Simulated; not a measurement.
# Au4I4, r2SCAN: a self-consistent calculation at fixed positions

Program: an electronic-structure code (development build), plane waves with its own PAW datasets. The cell is strained, with displaced atoms. It was generated, and needn't be a real material.

## Input

Lengths are in Å, energies in eV and positions fractional. Keys for the starting density, mixing and convergence are left out.

```yaml
crystal:
  lattice:
    - [4.32634, 0.05525, 0.095438]
    - [0.05525, 4.418931, -0.016713]
    - [0.301232, -0.052752, 13.539717]
  atoms:
    - { symbol: Au, position: [0.949465, 0.032876, 0.976396] }
    - { symbol: Au, position: [0.575118, 0.929052, 0.50724] }
    - { symbol: Au, position: [0.484723, 0.458821, 0.977954] }
    - { symbol: Au, position: [0.02852, 0.383693, 0.47713] }
    - { symbol: I, position: [0.302234, 0.230808, 0.136481] }
    - { symbol: I, position: [0.187764, 0.251394, 0.659622] }
    - { symbol: I, position: [0.757824, 0.731481, 0.351531] }
    - { symbol: I, position: [0.711853, 0.686452, 0.850909] }
kpoints:
  mp_grid: { grid: [4, 4, 2], shift: [0.0, 0.0, 0.0] }
magnetization:
  spin_polarized: false
scf:
  occupations: { method: fermi_dirac }
  lower_state_search: "off"
hamiltonian:
  pseudopotentials: { kind: paw }
  xc: r2scan
basis:
  ecutwfc: 500
```

## Result

- Free energy: -82764.3357 eV per cell, -10345.5420 eV per atom (its zero depends on the PAW datasets)
- Energy extrapolated to zero smearing: -82764.3357 eV per cell
- Valence electrons: 144
- k-points at the start of the run: 20
- Spin: not polarised

Electrons near each atom are the smooth valence density's integral over a sphere (radii in Å: Au 1.40, I 1.40). The spheres may overlap, only waves up to 11 Å⁻¹ are summed, and the values aren't ionic charges.

| Atom | Electrons |
|---|---|
| Au 1 | 17.84 |
| Au 2 | 17.90 |
| Au 3 | 18.32 |
| Au 4 | 17.83 |
| I 5 | 15.16 |
| I 6 | 15.06 |
| I 7 | 15.25 |
| I 8 | 15.49 |

Long-wave Fourier components of the smooth valence density, as its integral over the cell times exp(-iG·r), in electrons:

| h k l | d, Å | Re | Im |
|---|---|---|---|
| 0 0 1 | 13.529 | 1.69 | 4.95 |
| 0 0 2 | 6.765 | 48.9 | 13.1 |
| 0 0 3 | 4.510 | 0.66 | 2.83 |
| 0 1 0 | 4.418 | -2.56 | -11.5 |
| 1 0 0 | 4.322 | -0.90 | 8.52 |
| 0 1 -1 | 4.210 | -4.34 | -3.59 |
| 0 1 1 | 4.189 | -2.02 | -6.98 |
| 1 0 1 | 4.171 | -9.42 | -1.06 |
| 1 0 -1 | 4.065 | -9.08 | -4.28 |
| 1 0 2 | 3.718 | -43.4 | 8.68 |
| 0 1 -2 | 3.713 | 43.2 | 1.76 |
| 0 1 2 | 3.684 | -34.6 | -19.5 |
| 1 0 -2 | 3.571 | 41.2 | 3.52 |
| 0 0 4 | 3.382 | 8.85 | 18.0 |

This state isn't known to be the ground state.
